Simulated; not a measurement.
# Gd2O2, PBE +U: a self-consistent calculation at fixed positions

Program: an electronic-structure code (development build), plane waves with its own PAW datasets. The cell is a known structure type with other elements put in, at an estimated volume. It was generated, and needn't be a real material.

## Input

Lengths are in Å, energies in eV and positions fractional. Keys for the starting density, mixing and convergence are left out.

```yaml
crystal:
  lattice:
    - [2.584073, 5.168146, 2.584073]
    - [2.584073, 0.0, 2.584073]
    - [-2.584073, 0.0, 2.584073]
  atoms:
    - { symbol: Gd, position: [0.0, 0.0, 0.0], spin: 7.0 }
    - { symbol: Gd, position: [0.5, 0.0, 0.5], spin: -7.0 }
    - { symbol: O, position: [0.0, 0.5, 0.5] }
    - { symbol: O, position: [0.5, 0.5, 0.0] }
kpoints:
  mp_grid: { grid: [4, 6, 5], shift: [0.0, 0.0, 0.0] }
magnetization:
  spin_polarized: true
scf:
  occupations: { method: tetrahedron }
hamiltonian:
  pseudopotentials: { kind: paw }
  xc: pbe
  hubbard:
    projectors: all-electron-ortho-atomic
    sites: [{ species: Gd, l: f, u_eff: 2.72 }]
    double_counting: amf
basis:
  ecutwfc: 420
```

## Result

- Free energy: -19805.1144 eV per cell, -4951.2786 eV per atom (its zero depends on the PAW datasets)
- Valence electrons: 48
- k-points at the start of the run: 42
- Spin: collinear
- Total spin moment of the cell: about 0.0 μB

Electrons near each atom are the smooth valence density's integral over a sphere (radii in Å: Gd 1.40, O 0.95). The spheres may overlap, only waves up to 11 Å⁻¹ are summed, and the values aren't ionic charges. The spin moments are the program's own, from other spheres that don't overlap.

| Atom | Electrons | Spin moment, μB |
|---|---|---|
| Gd 1 | 15.79 | 6.62 |
| Gd 2 | 15.79 | -6.62 |
| O 3 | 5.58 | 0.00 |
| O 4 | 5.58 | 0.00 |

Long-wave Fourier components of the smooth valence density, as its integral over the cell times exp(-iG·r), in electrons:

| h k l | d, Å | Re | Im |
|---|---|---|---|
| 1 0 -1 | 2.984 | 11.9 | 0.00 |
| 2 1 0 | 2.984 | 11.9 | 0.00 |
| 0 1 0 | 2.984 | 11.9 | 0.00 |
| 1 0 1 | 2.984 | 11.9 | 0.00 |
| 1 1 1 | 2.584 | 26.3 | 0.00 |
| 1 1 -1 | 2.584 | 26.3 | 0.00 |
| 2 0 0 | 2.584 | 26.3 | 0.00 |
| 0 0 2 | 1.827 | 16.5 | 0.00 |
| 1 -1 -1 | 1.827 | 16.5 | 0.00 |
| 2 2 0 | 1.827 | 16.5 | 0.00 |
| 3 1 1 | 1.827 | 16.5 | 0.00 |
| 3 1 -1 | 1.827 | 16.5 | 0.00 |
| 1 -1 1 | 1.827 | 16.5 | 0.00 |
| 0 1 2 | 1.558 | 4.28 | 0.00 |

This state isn't known to be the ground state.
